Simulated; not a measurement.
# O4Ca2Nd2, PBE: a self-consistent calculation at fixed positions

Program: an electronic-structure code (development build), plane waves with its own PAW datasets. The cell is a known structure type with other elements put in, then strained and with its atoms displaced. It was generated, and needn't be a real material.

## Input

Lengths are in Å, energies in eV and positions fractional. Keys for the starting density, mixing and convergence are left out.

```yaml
crystal:
  lattice:
    - [3.396354, -0.014524, 0.028955]
    - [-1.710755, 2.957641, 0.010522]
    - [0.108186, 0.107857, 12.995598]
  atoms:
    - { symbol: O, position: [0.330567, 0.656836, 0.429921] }
    - { symbol: O, position: [0.666633, 0.337652, 0.927696] }
    - { symbol: O, position: [0.336835, 0.655142, 0.071375] }
    - { symbol: O, position: [0.673215, 0.329732, 0.569124] }
    - { symbol: Ca, position: [0.663956, 0.318779, 0.249547] }
    - { symbol: Ca, position: [0.333644, 0.673701, 0.749761] }
    - { symbol: Nd, position: [0.989761, 0.976747, 0.496786] }
    - { symbol: Nd, position: [0.007472, 0.008342, 0.000296] }
kpoints:
  mp_grid: { grid: [6, 6, 2], shift: [0.0, 0.0, 0.5] }
magnetization:
  spin_polarized: false
scf:
  occupations: { method: fermi_dirac }
  lower_state_search: "off"
hamiltonian:
  pseudopotentials: { kind: paw }
  xc: pbe
basis:
  ecutwfc: 420
```

## Result

- Free energy: -20570.1936 eV per cell, -2571.2742 eV per atom (its zero depends on the PAW datasets)
- Energy extrapolated to zero smearing: -20569.7344 eV per cell
- Valence electrons: 72
- k-points at the start of the run: 36
- Spin: not polarised

Electrons near each atom are the smooth valence density's integral over a sphere (radii in Å: O 0.95, Ca 1.40, Nd 1.40). The spheres may overlap, only waves up to 11 Å⁻¹ are summed, and the values aren't ionic charges.

| Atom | Electrons |
|---|---|
| O 1 | 5.76 |
| O 2 | 5.74 |
| O 3 | 5.75 |
| O 4 | 5.74 |
| Ca 5 | 8.48 |
| Ca 6 | 8.47 |
| Nd 7 | 12.21 |
| Nd 8 | 12.17 |

Long-wave Fourier components of the smooth valence density, as its integral over the cell times exp(-iG·r), in electrons:

| h k l | d, Å | Re | Im |
|---|---|---|---|
| 0 0 1 | 12.993 | -0.06 | -0.29 |
| 0 0 2 | 6.496 | 20.5 | 0.43 |
| 0 0 3 | 4.331 | -0.45 | -0.61 |
| 0 0 4 | 3.248 | 22.9 | 0.59 |
| 1 -1 0 | 2.954 | -1.48 | -0.02 |
| 0 1 0 | 2.950 | -1.29 | 0.18 |
| 1 0 0 | 2.932 | -1.35 | 0.17 |
| 0 1 1 | 2.887 | -3.34 | -1.33 |
| 1 -1 1 | 2.885 | -1.82 | 0.15 |
| 1 -1 -1 | 2.877 | 2.88 | 0.73 |
| 1 0 1 | 2.874 | 2.43 | -0.70 |
| 0 1 -1 | 2.866 | 3.07 | -0.98 |
| 1 0 -1 | 2.846 | -2.90 | -0.68 |
| 0 1 2 | 2.703 | 10.1 | 0.54 |

This state isn't known to be the ground state.
